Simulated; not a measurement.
# Ba3Cd2Sb4, revPBE: a self-consistent calculation at fixed positions

Program: an electronic-structure code (development build), plane waves with its own PAW datasets. The cell is disordered. It was generated, and needn't be a real material.

## Input

Lengths are in Å, energies in eV and positions fractional. Keys for the starting density, mixing and convergence are left out.

```yaml
crystal:
  lattice:
    - [6.895333, -0.145433, -0.680274]
    - [-0.765049, 6.347236, -0.983519]
    - [-0.213614, 2.07122, 7.23198]
  atoms:
    - { symbol: Ba, position: [0.900474, 0.660579, 0.754466] }
    - { symbol: Ba, position: [0.40783, 0.504839, 0.923029] }
    - { symbol: Ba, position: [0.653621, 0.834349, 0.286245] }
    - { symbol: Cd, position: [0.598493, 0.061348, 0.8417] }
    - { symbol: Cd, position: [0.03965, 0.167126, 0.766282] }
    - { symbol: Sb, position: [0.301874, 0.89845, 0.551419] }
    - { symbol: Sb, position: [0.773547, 0.309245, 0.447112] }
    - { symbol: Sb, position: [0.917815, 0.273399, 0.105603] }
    - { symbol: Sb, position: [0.365909, 0.366143, 0.484709] }
kpoints:
  mp_grid: { grid: [3, 3, 3], shift: [0.0, 0.0, 0.0] }
magnetization:
  spin_polarized: false
scf:
  occupations: { method: cold, width: 0.0185 }
  lower_state_search: "off"
hamiltonian:
  pseudopotentials: { kind: paw }
  xc: revpbe
basis:
  ecutwfc: 420
```

## Result

- Free energy: -60354.8426 eV per cell, -6706.0936 eV per atom (its zero depends on the PAW datasets)
- Energy extrapolated to zero smearing: -60354.8427 eV per cell
- Valence electrons: 130
- k-points at the start of the run: 14
- Spin: not polarised

Electrons near each atom are the smooth valence density's integral over a sphere (radii in Å: Ba 1.40, Cd 1.40, Sb 1.40). The spheres may overlap, only waves up to 11 Å⁻¹ are summed, and the values aren't ionic charges.

| Atom | Electrons |
|---|---|
| Ba 1 | 7.42 |
| Ba 2 | 7.40 |
| Ba 3 | 7.40 |
| Cd 4 | 18.71 |
| Cd 5 | 18.75 |
| Sb 6 | 13.06 |
| Sb 7 | 13.13 |
| Sb 8 | 13.08 |
| Sb 9 | 13.01 |

Long-wave Fourier components of the smooth valence density, as its integral over the cell times exp(-iG·r), in electrons:

| h k l | d, Å | Re | Im |
|---|---|---|---|
| 0 0 1 | 7.415 | -11.0 | 28.2 |
| 1 0 0 | 6.832 | -1.30 | 9.99 |
| 0 1 0 | 6.378 | 13.2 | -36.6 |
| 1 0 -1 | 5.338 | -0.79 | 10.7 |
| 0 1 1 | 5.131 | 10.3 | 15.8 |
| 1 -1 0 | 4.938 | -13.6 | 19.2 |
| 1 0 1 | 4.761 | 17.6 | 17.2 |
| 0 1 -1 | 4.585 | -0.91 | -21.0 |
| 1 -1 -1 | 4.477 | -2.50 | 18.6 |
| 1 1 0 | 4.428 | 5.76 | -13.3 |
| 1 -1 1 | 3.821 | -1.41 | 20.8 |
| 1 1 1 | 3.809 | -10.1 | -0.71 |
| 1 1 -1 | 3.794 | -4.12 | 9.09 |
| 0 0 2 | 3.708 | 1.79 | 15.3 |

This state isn't known to be the ground state.
